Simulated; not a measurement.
# Ga2H2SrCaSn3, r2SCAN: a self-consistent calculation at fixed positions

Program: an electronic-structure code (development build), plane waves with its own PAW datasets. The cell is a stack of two films. It was generated, and needn't be a real material.

## Input

Lengths are in Å, energies in eV and positions fractional. Keys for the starting density, mixing and convergence are left out.

```yaml
crystal:
  lattice:
    - [4.589792, 0.192471, -0.020666]
    - [0.198921, 4.679479, -0.101348]
    - [-0.042018, -0.199378, 9.394641]
  atoms:
    - { symbol: Ga, position: [0.217641, 0.544819, 0.331607] }
    - { symbol: Ga, position: [0.239728, 0.591993, 0.067953] }
    - { symbol: H, position: [0.252075, 0.169325, 0.333115] }
    - { symbol: H, position: [0.230187, 0.958996, 0.057629] }
    - { symbol: Sr, position: [0.763312, 0.072263, 0.177191] }
    - { symbol: Ca, position: [0.727438, 0.155343, 0.542115] }
    - { symbol: Sn, position: [0.211106, 0.140545, 0.810033] }
    - { symbol: Sn, position: [0.203048, 0.658734, 0.540687] }
    - { symbol: Sn, position: [0.755409, 0.636732, 0.80443] }
kpoints:
  mp_grid: { grid: [4, 4, 2], shift: [0.5, 0.5, 0.5] }
magnetization:
  spin_polarized: false
scf:
  occupations: { method: fermi_dirac }
  lower_state_search: "off"
hamiltonian:
  pseudopotentials: { kind: paw }
  xc: r2scan
basis:
  ecutwfc: 500
```

## Result

- Free energy: -31103.5885 eV per cell, -3455.9543 eV per atom (its zero depends on the PAW datasets)
- Energy extrapolated to zero smearing: -31103.5407 eV per cell
- Valence electrons: 90
- k-points at the start of the run: 16
- Spin: not polarised

Electrons near each atom are the smooth valence density's integral over a sphere (radii in Å: Ga 1.40, H 0.66, Sr 1.40, Ca 1.40, Sn 1.40). The spheres may overlap, only waves up to 11 Å⁻¹ are summed, and the values aren't ionic charges.

| Atom | Electrons |
|---|---|
| Ga 1 | 12.75 |
| Ga 2 | 12.01 |
| H 3 | 0.64 |
| H 4 | 0.66 |
| Sr 5 | 7.97 |
| Ca 6 | 8.43 |
| Sn 7 | 12.13 |
| Sn 8 | 12.75 |
| Sn 9 | 12.15 |

Long-wave Fourier components of the smooth valence density, as its integral over the cell times exp(-iG·r), in electrons:

| h k l | d, Å | Re | Im |
|---|---|---|---|
| 0 0 1 | 9.388 | -2.74 | 5.06 |
| 0 0 2 | 4.694 | -2.85 | 1.02 |
| 0 1 0 | 4.664 | -14.4 | 8.44 |
| 1 0 0 | 4.577 | 8.65 | -19.5 |
| 0 1 -1 | 4.249 | 0.43 | -6.28 |
| 1 0 -1 | 4.125 | 7.64 | 0.16 |
| 0 1 1 | 4.108 | 3.14 | 6.30 |
| 1 0 1 | 4.104 | -9.71 | 1.05 |
| 1 1 0 | 3.413 | 5.83 | 19.7 |
| 0 1 -2 | 3.381 | -6.09 | 10.9 |
| 1 0 -2 | 3.287 | -5.14 | -9.11 |
| 1 0 2 | 3.267 | 3.08 | -5.97 |
| 1 1 -1 | 3.245 | -32.1 | 2.67 |
| 0 1 2 | 3.241 | -1.75 | 1.04 |

This state isn't known to be the ground state.
